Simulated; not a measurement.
# O8Cd4Mn2, a composed functional: a self-consistent calculation at fixed positions

Program: an electronic-structure code (development build), plane waves with its own PAW datasets. The cell is a known structure type with other elements put in, then strained and with its atoms displaced. It was generated, and needn't be a real material.

## Input

Lengths are in Å, energies in eV and positions fractional. Keys for the starting density, mixing and convergence are left out.

```yaml
crystal:
  lattice:
    - [5.407193, -0.074532, -0.063322]
    - [-0.132883, 9.610999, 0.103782]
    - [-0.036456, 0.033513, 2.97641]
  atoms:
    - { symbol: O, position: [0.370853, 0.327331, 0.910379] }
    - { symbol: O, position: [0.633296, 0.696992, 0.009592] }
    - { symbol: O, position: [0.880688, 0.186936, 0.942407] }
    - { symbol: O, position: [0.117727, 0.810954, 0.001583] }
    - { symbol: Cd, position: [0.033341, 0.352614, 0.509672] }
    - { symbol: Cd, position: [0.921914, 0.68554, 0.553289] }
    - { symbol: Cd, position: [0.55186, 0.171865, 0.500405] }
    - { symbol: Cd, position: [0.409773, 0.827886, 0.492405] }
    - { symbol: Mn, position: [0.994938, 0.016299, 0.980526] }
    - { symbol: Mn, position: [0.509134, 0.519131, 0.934106] }
    - { symbol: O, position: [0.250239, 0.05131, 0.54783] }
    - { symbol: O, position: [0.796373, 0.991154, 0.423848] }
    - { symbol: O, position: [0.721805, 0.468362, 0.459453] }
    - { symbol: O, position: [0.296051, 0.525939, 0.51341] }
kpoints:
  mp_grid: { grid: [4, 2, 6], shift: [0.5, 0.5, 0.5] }
magnetization:
  spin_polarized: false
scf:
  occupations: { method: cold, width: 0.2595 }
  lower_state_search: "off"
hamiltonian:
  pseudopotentials: { kind: paw }
  xc:
    exchange: { pbe: { weight: 1.0, kappa: 1.249, mu: 0.118 } }
    correlation: lyp
basis:
  ecutwfc: 420
```

## Result

- Free energy: -44877.8254 eV per cell, -3205.5590 eV per atom (its zero depends on the PAW datasets)
- Energy extrapolated to zero smearing: -44877.7761 eV per cell
- Valence electrons: 158
- k-points at the start of the run: 24
- Spin: not polarised

Electrons near each atom are the smooth valence density's integral over a sphere (radii in Å: O 0.95, Cd 1.40, Mn 1.40). The spheres may overlap, only waves up to 11 Å⁻¹ are summed, and the values aren't ionic charges.

| Atom | Electrons |
|---|---|
| O 1 | 5.62 |
| O 2 | 5.74 |
| O 3 | 5.71 |
| O 4 | 5.71 |
| Cd 5 | 19.01 |
| Cd 6 | 19.03 |
| Cd 7 | 19.04 |
| Cd 8 | 18.87 |
| Mn 9 | 16.00 |
| Mn 10 | 16.19 |
| O 11 | 5.68 |
| O 12 | 5.72 |
| O 13 | 5.70 |
| O 14 | 5.74 |

Long-wave Fourier components of the smooth valence density, as its integral over the cell times exp(-iG·r), in electrons:

| h k l | d, Å | Re | Im |
|---|---|---|---|
| 0 1 0 | 9.607 | -1.30 | 1.16 |
| 1 0 0 | 5.404 | 0.85 | 1.96 |
| 0 2 0 | 4.803 | -5.62 | -2.85 |
| 1 -1 0 | 4.766 | 3.24 | -1.77 |
| 1 1 0 | 4.656 | 7.14 | -3.31 |
| 1 -2 0 | 3.640 | -21.6 | -6.91 |
| 1 2 0 | 3.543 | 22.3 | 4.38 |
| 0 3 0 | 3.202 | -2.19 | -15.0 |
| 0 0 1 | 2.975 | -33.3 | 12.1 |
| 0 1 1 | 2.860 | 2.74 | -4.17 |
| 0 1 -1 | 2.825 | 0.96 | 7.16 |
| 1 -3 0 | 2.788 | 55.5 | 20.6 |
| 1 3 0 | 2.723 | 54.2 | -6.73 |
| 2 0 0 | 2.702 | 37.7 | 11.7 |

This state isn't known to be the ground state.
